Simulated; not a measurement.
# Br2Sm2Bi4O8, PBE: a self-consistent calculation at fixed positions

Program: an electronic-structure code (development build), plane waves with its own PAW datasets. The cell is a slab in vacuum. It was generated, and needn't be a real material.

## Input

Lengths are in Å, energies in eV and positions fractional. Keys for the starting density, mixing and convergence are left out.

```yaml
crystal:
  lattice:
    - [3.863217, 0.0, 0.0]
    - [-0.033083, 10.291863, 0.0]
    - [0.0, 0.0, 17.552033]
  atoms:
    - { symbol: Br, position: [0.958052, 0.512904, 0.017092] }
    - { symbol: Br, position: [0.027034, 0.680877, 0.232753] }
    - { symbol: Sm, position: [0.999709, 0.102292, 0.122058] }
    - { symbol: Sm, position: [0.033353, 0.253091, 0.328684] }
    - { symbol: Bi, position: [0.486646, 0.786129, 0.075059] }
    - { symbol: Bi, position: [0.546087, 0.925522, 0.278544] }
    - { symbol: Bi, position: [0.493131, 0.414938, 0.168615] }
    - { symbol: Bi, position: [0.452192, 0.56385, 0.382218] }
    - { symbol: O, position: [0.033846, 0.879829, 0.052771] }
    - { symbol: O, position: [0.94515, 0.034513, 0.256397] }
    - { symbol: O, position: [0.532882, 0.965426, 0.1548] }
    - { symbol: O, position: [0.51483, 0.133975, 0.360218] }
    - { symbol: O, position: [0.000339, 0.304578, 0.189552] }
    - { symbol: O, position: [0.012256, 0.476786, 0.394227] }
    - { symbol: O, position: [0.530321, 0.21703, 0.095104] }
    - { symbol: O, position: [0.489083, 0.384554, 0.291824] }
kpoints:
  mp_grid: { grid: [5, 2, 1], shift: [0.5, 0.0, 0.0] }
magnetization:
  spin_polarized: false
scf:
  occupations: { method: fermi_dirac }
  lower_state_search: "off"
hamiltonian:
  pseudopotentials: { kind: paw }
  xc: pbe
basis:
  ecutwfc: 420
```

## Result

- Free energy: -76176.7995 eV per cell, -4761.0500 eV per atom (its zero depends on the PAW datasets)
- Energy extrapolated to zero smearing: -76176.0341 eV per cell
- Valence electrons: 154
- k-points at the start of the run: 6
- Spin: not polarised

Electrons near each atom are the smooth valence density's integral over a sphere (radii in Å: Br 1.40, Sm 1.40, Bi 1.40, O 0.95). The spheres may overlap, only waves up to 11 Å⁻¹ are summed, and the values aren't ionic charges.

| Atom | Electrons |
|---|---|
| Br 1 | 5.99 |
| Br 2 | 6.05 |
| Sm 3 | 13.67 |
| Sm 4 | 13.64 |
| Bi 5 | 12.69 |
| Bi 6 | 12.86 |
| Bi 7 | 12.66 |
| Bi 8 | 12.86 |
| O 9 | 5.63 |
| O 10 | 5.71 |
| O 11 | 5.64 |
| O 12 | 5.54 |
| O 13 | 5.65 |
| O 14 | 5.69 |
| O 15 | 5.57 |
| O 16 | 5.64 |

Long-wave Fourier components of the smooth valence density, as its integral over the cell times exp(-iG·r), in electrons:

| h k l | d, Å | Re | Im |
|---|---|---|---|
| 0 0 1 | 17.552 | 24.1 | -111 |
| 0 1 0 | 10.292 | 1.80 | -15.9 |
| 0 1 1 | 8.878 | -2.20 | 2.30 |
| 0 1 -1 | 8.878 | 34.7 | 12.5 |
| 0 0 2 | 8.776 | -28.2 | -13.0 |
| 0 1 2 | 6.678 | -4.34 | -3.30 |
| 0 1 -2 | 6.678 | -11.8 | 38.7 |
| 0 0 3 | 5.851 | 14.5 | -23.3 |
| 0 2 0 | 5.146 | 9.43 | 8.13 |
| 0 1 3 | 5.086 | -2.14 | 10.2 |
| 0 1 -3 | 5.086 | -7.96 | -1.03 |
| 0 2 1 | 4.938 | 0.77 | 3.93 |
| 0 2 -1 | 4.938 | -15.2 | 17.5 |
| 0 2 2 | 4.439 | 7.29 | -2.05 |

This state isn't known to be the ground state.
